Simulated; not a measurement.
# Si4Nb4Ru4, PBE: a self-consistent calculation at fixed positions

Program: an electronic-structure code (development build), plane waves with its own PAW datasets. The cell is a known structure type with other elements put in, then strained and with its atoms displaced. It was generated, and needn't be a real material.

## Input

Lengths are in Å, energies in eV and positions fractional. Keys for the starting density, mixing and convergence are left out.

```yaml
crystal:
  lattice:
    - [6.224115, 0.101848, 0.044225]
    - [0.06027, 3.587685, -0.000233]
    - [0.050186, -0.000448, 7.200071]
  atoms:
    - { symbol: Si, position: [0.712666, 0.24185, 0.382793] }
    - { symbol: Si, position: [0.757588, 0.734289, 0.875482] }
    - { symbol: Si, position: [0.239047, 0.252227, 0.123946] }
    - { symbol: Si, position: [0.271052, 0.756256, 0.618408] }
    - { symbol: Nb, position: [0.95981, 0.223465, 0.663397] }
    - { symbol: Nb, position: [0.534745, 0.761951, 0.173676] }
    - { symbol: Nb, position: [0.469298, 0.235188, 0.815316] }
    - { symbol: Nb, position: [0.036005, 0.758549, 0.330722] }
    - { symbol: Ru, position: [0.362813, 0.24078, 0.442829] }
    - { symbol: Ru, position: [0.142985, 0.759788, 0.926946] }
    - { symbol: Ru, position: [0.850615, 0.258802, 0.072032] }
    - { symbol: Ru, position: [0.642847, 0.733619, 0.576101] }
kpoints:
  mp_grid: { grid: [3, 5, 3], shift: [0.5, 0.0, 0.0] }
magnetization:
  spin_polarized: false
scf:
  occupations: { method: fermi_dirac }
  lower_state_search: "off"
hamiltonian:
  pseudopotentials: { kind: paw }
  xc: pbe
basis:
  ecutwfc: 420
```

## Result

- Free energy: -44272.6372 eV per cell, -3689.3864 eV per atom (its zero depends on the PAW datasets)
- Energy extrapolated to zero smearing: -44272.4861 eV per cell
- Valence electrons: 132
- k-points at the start of the run: 23
- Spin: not polarised

Electrons near each atom are the smooth valence density's integral over a sphere (radii in Å: Si 1.40, Nb 1.40, Ru 1.40). The spheres may overlap, only waves up to 11 Å⁻¹ are summed, and the values aren't ionic charges.

| Atom | Electrons |
|---|---|
| Si 1 | 4.71 |
| Si 2 | 4.55 |
| Si 3 | 4.33 |
| Si 4 | 4.74 |
| Nb 5 | 11.60 |
| Nb 6 | 11.63 |
| Nb 7 | 11.66 |
| Nb 8 | 11.54 |
| Ru 9 | 16.01 |
| Ru 10 | 15.71 |
| Ru 11 | 15.72 |
| Ru 12 | 16.02 |

Long-wave Fourier components of the smooth valence density, as the integral over the cell of the density times exp(-iG·r), in electrons:

| h k l | d, Å | Re | Im |
|---|---|---|---|
| 0 0 1 | 7.199 | -2.25 | 1.83 |
| 1 0 0 | 6.221 | -1.78 | 1.17 |
| 1 0 1 | 4.740 | 12.5 | -0.37 |
| 1 0 -1 | 4.675 | 11.8 | 1.54 |
| 0 0 2 | 3.600 | 10.7 | -2.71 |
| 0 1 0 | 3.586 | 2.72 | 0.07 |
| 0 1 -1 | 3.211 | -4.67 | 0.59 |
| 0 1 1 | 3.209 | 4.51 | 1.75 |
| 1 1 0 | 3.152 | 1.59 | -1.23 |
| 1 0 2 | 3.135 | 25.2 | 0.41 |
| 2 0 0 | 3.111 | 11.6 | -0.38 |
| 1 0 -2 | 3.097 | -23.4 | -2.24 |
| 1 -1 0 | 3.063 | -0.30 | -2.94 |
| 1 1 1 | 2.895 | 19.1 | -0.05 |

This state isn't known to be the ground state.
